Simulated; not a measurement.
# H8Y8C4, PBE: a self-consistent calculation at fixed positions

Program: an electronic-structure code (development build), plane waves with its own PAW datasets. The cell is a slab in vacuum. It was generated, and needn't be a real material.

## Input

Lengths are in Å, energies in eV and positions fractional. Keys for the starting density, mixing and convergence are left out.

```yaml
crystal:
  lattice:
    - [7.066203, 0.0, 0.0]
    - [0.962448, 3.575082, 0.0]
    - [0.0, 0.0, 22.110064]
  atoms:
    - { symbol: H, position: [0.539362, 0.589949, 0.08662] }
    - { symbol: H, position: [0.759398, 0.996733, 0.216159] }
    - { symbol: H, position: [0.974475, 0.380264, 0.339333] }
    - { symbol: H, position: [0.180299, 0.787727, 0.473647] }
    - { symbol: H, position: [0.786858, 0.000973, 0.104114] }
    - { symbol: H, position: [0.994315, 0.386019, 0.230293] }
    - { symbol: H, position: [0.208236, 0.75636, 0.357516] }
    - { symbol: H, position: [0.421536, 0.179926, 0.483639] }
    - { symbol: "Y", position: [0.847976, 0.451073, 0.034585] }
    - { symbol: "Y", position: [0.063752, 0.826535, 0.169169] }
    - { symbol: "Y", position: [0.283576, 0.230321, 0.294102] }
    - { symbol: "Y", position: [0.491498, 0.627559, 0.419973] }
    - { symbol: "Y", position: [0.260369, 0.740188, 0.025844] }
    - { symbol: "Y", position: [0.479397, 0.137862, 0.151325] }
    - { symbol: "Y", position: [0.70288, 0.536006, 0.27871] }
    - { symbol: "Y", position: [0.910581, 0.922945, 0.409339] }
    - { symbol: C, position: [0.168017, 0.301488, 0.097162] }
    - { symbol: C, position: [0.369932, 0.686167, 0.221983] }
    - { symbol: C, position: [0.601949, 0.081036, 0.343888] }
    - { symbol: C, position: [0.80737, 0.439574, 0.475088] }
kpoints:
  mp_grid: { grid: [3, 5, 1], shift: [0.0, 0.0, 0.0] }
magnetization:
  spin_polarized: false
scf:
  occupations: { method: fermi_dirac }
  lower_state_search: "off"
hamiltonian:
  pseudopotentials: { kind: paw }
  xc: pbe
basis:
  ecutwfc: 420
```

## Result

- Free energy: -31921.3060 eV per cell, -1596.0653 eV per atom (its zero depends on the PAW datasets)
- Energy extrapolated to zero smearing: -31921.0889 eV per cell
- Valence electrons: 112
- k-points at the start of the run: 8
- Spin: not polarised

Electrons near each atom are the smooth valence density's integral over a sphere (radii in Å: H 0.66, Y 1.40, C 1.06). The spheres may overlap, only waves up to 11 Å⁻¹ are summed, and the values aren't ionic charges.

| Atom | Electrons |
|---|---|
| H 1 | 0.66 |
| H 2 | 0.67 |
| H 3 | 0.66 |
| H 4 | 0.56 |
| H 5 | 0.65 |
| H 6 | 0.68 |
| H 7 | 0.66 |
| H 8 | 0.57 |
| Y 9 | 8.78 |
| Y 10 | 8.95 |
| Y 11 | 8.94 |
| Y 12 | 8.86 |
| Y 13 | 8.88 |
| Y 14 | 8.93 |
| Y 15 | 8.96 |
| Y 16 | 8.91 |
| C 17 | 3.64 |
| C 18 | 3.67 |
| C 19 | 3.66 |
| C 20 | 3.29 |

Long-wave Fourier components of the smooth valence density, as its integral over the cell times exp(-iG·r), in electrons:

| h k l | d, Å | Re | Im |
|---|---|---|---|
| 0 0 1 | 22.110 | 5.83 | -69.4 |
| 0 0 2 | 11.055 | 1.66 | 0.45 |
| 0 0 3 | 7.370 | 5.93 | -20.9 |
| 1 0 0 | 6.823 | -3.31 | -2.55 |
| 1 0 1 | 6.520 | 3.74 | -5.77 |
| 1 0 -1 | 6.520 | 9.51 | -17.5 |
| 1 0 2 | 5.806 | -2.34 | -1.28 |
| 1 0 -2 | 5.806 | 18.6 | 8.42 |
| 0 0 4 | 5.527 | 3.20 | 1.05 |
| 1 0 3 | 5.007 | 3.54 | -1.97 |
| 1 0 -3 | 5.007 | -2.51 | 6.21 |
| 0 0 5 | 4.422 | 7.48 | -13.2 |
| 1 0 4 | 4.295 | 0.27 | 0.21 |
| 1 0 -4 | 4.295 | 3.11 | 0.63 |

This state isn't known to be the ground state.
